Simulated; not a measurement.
# InCs2Te6Bi, a composed functional: a self-consistent calculation at fixed positions

Program: an electronic-structure code (development build), plane waves with its own PAW datasets. The cell is a known structure type with other elements put in, then strained and with its atoms displaced. It was generated, and needn't be a real material.

## Input

Lengths are in Å, energies in eV and positions fractional. Keys for the starting density, mixing and convergence are left out.

```yaml
crystal:
  lattice:
    - [0.191495, 5.540418, 5.569954]
    - [5.495537, 0.004372, 5.757076]
    - [5.488209, 5.720214, 0.011699]
  atoms:
    - { symbol: In, position: [0.511054, 0.478135, 0.500847] }
    - { symbol: Cs, position: [0.236884, 0.256747, 0.250251] }
    - { symbol: Cs, position: [0.71159, 0.77553, 0.750844] }
    - { symbol: Te, position: [0.779588, 0.214727, 0.232775] }
    - { symbol: Te, position: [0.242756, 0.774733, 0.225453] }
    - { symbol: Te, position: [0.230819, 0.765643, 0.776935] }
    - { symbol: Te, position: [0.790439, 0.242432, 0.744342] }
    - { symbol: Te, position: [0.248187, 0.217052, 0.775304] }
    - { symbol: Te, position: [0.776055, 0.764119, 0.246129] }
    - { symbol: Bi, position: [0.013697, 0.976278, 0.007487] }
kpoints:
  mp_grid: { grid: [2, 2, 2], shift: [0, 0, 0] }
magnetization:
  spin_polarized: false
scf:
  occupations: { method: fermi_dirac, width: 0.0566 }
hamiltonian:
  pseudopotentials: { kind: paw }
  xc:
    exchange: pbe
    correlation: pbe
    exx: { coeff: 0.363, omega: 0.267 }
basis:
  ecutwfc: 420
```

## Result

The hybrid ran on the mesh above. Its free energy and density were then corrected to a 3×3×3 mesh, by adding the change that a PBE run showed between the two meshes.

- Free energy: -71275.1920 eV per cell, -7127.5192 eV per atom (its zero depends on the PAW datasets)
- Valence electrons: 142
- k-points at the start of the run: 8
- Spin: not polarised

Electrons near each atom are the smooth valence density's integral over a sphere (radii in Å: In 1.40, Cs 1.40, Te 1.40, Bi 1.40). The spheres may overlap, only waves up to 11 Å⁻¹ are summed, and the values aren't ionic charges.

| Atom | Electrons |
|---|---|
| In 1 | 11.33 |
| Cs 2 | 6.70 |
| Cs 3 | 6.71 |
| Te 4 | 14.24 |
| Te 5 | 14.24 |
| Te 6 | 14.33 |
| Te 7 | 14.13 |
| Te 8 | 14.16 |
| Te 9 | 14.23 |
| Bi 10 | 13.56 |

Long-wave Fourier components of the smooth valence density, as its integral over the cell times exp(-iG·r), in electrons:

| h k l | d, Å | Re | Im |
|---|---|---|---|
| 1 1 1 | 6.500 | 12.8 | -1.01 |
| 0 1 0 | 6.484 | 13.7 | 0.65 |
| 0 0 1 | 6.473 | 9.55 | -0.67 |
| 1 0 0 | 6.202 | 11.1 | -1.23 |
| 1 1 0 | 5.653 | 37.3 | -2.30 |
| 1 0 1 | 5.624 | 37.2 | -9.71 |
| 0 1 1 | 5.391 | 37.7 | 3.96 |
| 0 1 -1 | 4.052 | 6.37 | 5.10 |
| 1 2 1 | 3.975 | 6.87 | -0.37 |
| 1 1 2 | 3.960 | 6.18 | -2.76 |
| 2 1 1 | 3.924 | 6.71 | 7.71 |
| 1 0 -1 | 3.832 | 5.44 | -3.72 |
| 1 -1 0 | 3.827 | 5.67 | -1.76 |
| 1 2 0 | 3.447 | -3.03 | -0.11 |

This state isn't known to be the ground state.
